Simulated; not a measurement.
# Zr2S2Sb2, r2SCAN: a self-consistent calculation at fixed positions

Program: an electronic-structure code (development build), plane waves with its own PAW datasets. The cell is a known structure type with other elements put in, at an estimated volume. It was generated, and needn't be a real material.

## Input

Lengths are in Å, energies in eV and positions fractional. Keys for the starting density, mixing and convergence are left out.

```yaml
crystal:
  lattice:
    - [3.848111, 0.0, 0.0]
    - [0.0, 3.848111, 0.0]
    - [0.0, 0.0, 8.510204]
  atoms:
    - { symbol: Zr, position: [0.0, 0.5, 0.276] }
    - { symbol: Zr, position: [0.5, 0.0, 0.724] }
    - { symbol: S, position: [0.0, 0.5, 0.622] }
    - { symbol: S, position: [0.5, 0.0, 0.378] }
    - { symbol: Sb, position: [0.0, 0.0, 0.0] }
    - { symbol: Sb, position: [0.5, 0.5, 0.0] }
kpoints:
  mp_grid: { grid: [5, 5, 2], shift: [0.5, 0.5, 0.5] }
magnetization:
  spin_polarized: false
scf:
  occupations: { method: fermi_dirac }
  lower_state_search: "off"
hamiltonian:
  pseudopotentials: { kind: paw }
  xc: r2scan
basis:
  ecutwfc: 500
```

## Result

- Free energy: -23204.6147 eV per cell, -3867.4358 eV per atom (its zero depends on the PAW datasets)
- Energy extrapolated to zero smearing: -23204.5426 eV per cell
- Valence electrons: 66
- k-points at the start of the run: 6
- Spin: not polarised

Electrons near each atom are the smooth valence density's integral over a sphere (radii in Å: Zr 1.40, S 1.32, Sb 1.40). The spheres may overlap, only waves up to 11 Å⁻¹ are summed, and the values aren't ionic charges.

| Atom | Electrons |
|---|---|
| Zr 1 | 9.84 |
| Zr 2 | 9.84 |
| S 3 | 5.33 |
| S 4 | 5.33 |
| Sb 5 | 13.54 |
| Sb 6 | 13.54 |

Long-wave Fourier components of the smooth valence density, as its integral over the cell times exp(-iG·r), in electrons:

| h k l | d, Å | Re | Im |
|---|---|---|---|
| 0 0 1 | 8.510 | 16.3 | 0.00 |
| 0 0 2 | 4.255 | 7.44 | 0.00 |
| 0 1 1 | 3.506 | 0.00 | 8.97 |
| 0 1 -1 | 3.506 | 0.00 | -8.97 |
| 1 0 1 | 3.506 | 0.00 | -8.97 |
| 1 0 -1 | 3.506 | 0.00 | 8.97 |
| 0 1 2 | 2.854 | 0.00 | 1.46 |
| 0 1 -2 | 2.854 | 0.00 | -1.46 |
| 1 0 2 | 2.854 | 0.00 | -1.46 |
| 1 0 -2 | 2.854 | 0.00 | 1.46 |
| 0 0 3 | 2.837 | 25.0 | 0.00 |
| 1 1 0 | 2.721 | 1.69 | 0.00 |
| 1 -1 0 | 2.721 | 1.69 | 0.00 |
| 1 1 1 | 2.592 | 20.0 | 0.00 |

This state isn't known to be the ground state.
